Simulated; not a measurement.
# Mg2I2O8, a composed functional: a self-consistent calculation at fixed positions

Program: an electronic-structure code (development build), plane waves with its own PAW datasets. The cell is a known structure type with other elements put in, then strained and with its atoms displaced. It was generated, and needn't be a real material.

## Input

Lengths are in Å, energies in eV and positions fractional. Keys for the starting density, mixing and convergence are left out.

```yaml
crystal:
  lattice:
    - [5.488979, -0.119522, -0.158652]
    - [-0.144643, 6.498575, 0.148103]
    - [-0.250772, 0.130679, 5.785136]
  atoms:
    - { symbol: Mg, position: [0.502571, 0.678579, 0.244871] }
    - { symbol: Mg, position: [0.486525, 0.31287, 0.765157] }
    - { symbol: I, position: [0.978952, 0.149653, 0.249474] }
    - { symbol: I, position: [0.017174, 0.808057, 0.760073] }
    - { symbol: O, position: [0.205194, 0.089186, 0.917466] }
    - { symbol: O, position: [0.753661, 0.120302, 0.528688] }
    - { symbol: O, position: [0.770269, 0.88498, 0.04565] }
    - { symbol: O, position: [0.242468, 0.871115, 0.437841] }
    - { symbol: O, position: [0.251289, 0.408261, 0.400767] }
    - { symbol: O, position: [0.737304, 0.387114, 0.116666] }
    - { symbol: O, position: [0.767484, 0.620294, 0.598309] }
    - { symbol: O, position: [0.287129, 0.653569, 0.870819] }
kpoints:
  mp_grid: { grid: [4, 3, 3], shift: [0.0, 0.0, 0.5] }
magnetization:
  spin_polarized: false
scf:
  occupations: { method: fermi_dirac, width: 0.0107 }
  lower_state_search: "off"
hamiltonian:
  pseudopotentials: { kind: paw }
  xc: { exchange: r2scan, correlation: pbe }
basis:
  ecutwfc: 500
```

## Result

- Free energy: -23439.8507 eV per cell, -1953.3209 eV per atom (its zero depends on the PAW datasets)
- Energy extrapolated to zero smearing: -23439.8496 eV per cell
- Valence electrons: 102
- k-points at the start of the run: 19
- Spin: not polarised

Electrons near each atom are the smooth valence density's integral over a sphere (radii in Å: Mg 1.40, I 1.40, O 0.95). The spheres may overlap, only waves up to 11 Å⁻¹ are summed, and the values aren't ionic charges.

| Atom | Electrons |
|---|---|
| Mg 1 | 8.58 |
| Mg 2 | 8.48 |
| I 3 | 14.62 |
| I 4 | 15.00 |
| O 5 | 5.51 |
| O 6 | 5.48 |
| O 7 | 5.50 |
| O 8 | 5.45 |
| O 9 | 5.43 |
| O 10 | 5.50 |
| O 11 | 5.56 |
| O 12 | 5.66 |

Long-wave Fourier components of the smooth valence density, as its integral over the cell times exp(-iG·r), in electrons:

| h k l | d, Å | Re | Im |
|---|---|---|---|
| 0 1 0 | 6.489 | 7.14 | 4.32 |
| 0 0 1 | 5.771 | 0.35 | 0.19 |
| 1 0 0 | 5.473 | 11.9 | 0.01 |
| 0 1 1 | 4.408 | -9.85 | -0.19 |
| 1 -1 0 | 4.272 | 16.3 | -1.12 |
| 0 1 -1 | 4.223 | 13.9 | 2.07 |
| 1 0 -1 | 4.120 | -6.00 | 0.29 |
| 1 1 0 | 4.101 | 24.3 | 1.13 |
| 1 0 1 | 3.838 | 5.36 | 0.83 |
| 1 -1 -1 | 3.580 | -28.7 | -0.46 |
| 1 1 -1 | 3.384 | 29.4 | 2.01 |
| 1 -1 1 | 3.304 | 36.4 | -2.74 |
| 1 1 1 | 3.303 | -26.9 | -5.42 |
| 0 2 0 | 3.245 | -16.5 | -3.12 |

This state isn't known to be the ground state.
